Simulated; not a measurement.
# UYO4, PBE: a self-consistent calculation at fixed positions

Program: an electronic-structure code (development build), plane waves with its own PAW datasets. The cell matches entry 1528340 of the Crystallography Open Database, at 1.035 times its volume per atom.

## Input

Lengths are in Å, energies in eV and positions fractional. Keys for the starting density, mixing and convergence are left out.

```yaml
crystal:
  lattice:
    - [2.656111, 2.84829, 0.0]
    - [2.656111, -2.84829, 0.0]
    - [0.0, 0.0, -5.582284]
  atoms:
    - { symbol: U, position: [0.0, 0.0, 0.0] }
    - { symbol: "Y", position: [0.5, 0.5, 0.5] }
    - { symbol: O, position: [0.5, 0.0, 0.75] }
    - { symbol: O, position: [0.0, 0.5, 0.25] }
    - { symbol: O, position: [0.5, 0.0, 0.25] }
    - { symbol: O, position: [0.0, 0.5, 0.75] }
kpoints:
  mp_grid: { grid: [5, 5, 3], shift: [0.5, 0.5, 0.5] }
magnetization:
  spin_polarized: false
scf:
  occupations: { method: fermi_dirac }
  lower_state_search: "off"
hamiltonian:
  pseudopotentials: { kind: paw }
  xc: pbe
basis:
  ecutwfc: 420
```

## Result

- Free energy: -20218.8767 eV per cell, -3369.8128 eV per atom (its zero depends on the PAW datasets)
- Energy extrapolated to zero smearing: -20218.7530 eV per cell
- Valence electrons: 49
- k-points at the start of the run: 18
- Spin: not polarised

Electrons near each atom are the smooth valence density's integral over a sphere (radii in Å: U 1.40, Y 1.40, O 0.95). The spheres may overlap, only waves up to 11 Å⁻¹ are summed, and the values aren't ionic charges.

| Atom | Electrons |
|---|---|
| U 1 | 10.74 |
| Y 2 | 8.85 |
| O 3 | 5.65 |
| O 4 | 5.65 |
| O 5 | 5.65 |
| O 6 | 5.65 |

Long-wave Fourier components of the smooth valence density, as the integral over the cell of the density times exp(-iG·r), in electrons:

| h k l | d, Å | Re | Im |
|---|---|---|---|
| 0 0 1 | 5.582 | 1.78 | 0.00 |
| 0 1 0 | 3.885 | 0.87 | 0.00 |
| 1 0 0 | 3.885 | 0.87 | 0.00 |
| 0 1 1 | 3.189 | 11.6 | 0.00 |
| 0 1 -1 | 3.189 | 11.6 | 0.00 |
| 1 0 1 | 3.189 | 11.6 | 0.00 |
| 1 0 -1 | 3.189 | 11.6 | 0.00 |
| 1 -1 0 | 2.848 | -7.68 | 0.00 |
| 0 0 2 | 2.791 | -7.71 | 0.00 |
| 1 1 0 | 2.656 | -7.71 | 0.00 |
| 1 -1 1 | 2.537 | -0.34 | 0.00 |
| 1 -1 -1 | 2.537 | -0.34 | 0.00 |
| 1 1 1 | 2.398 | -0.49 | 0.00 |
| 1 1 -1 | 2.398 | -0.49 | 0.00 |

This state isn't known to be the ground state.
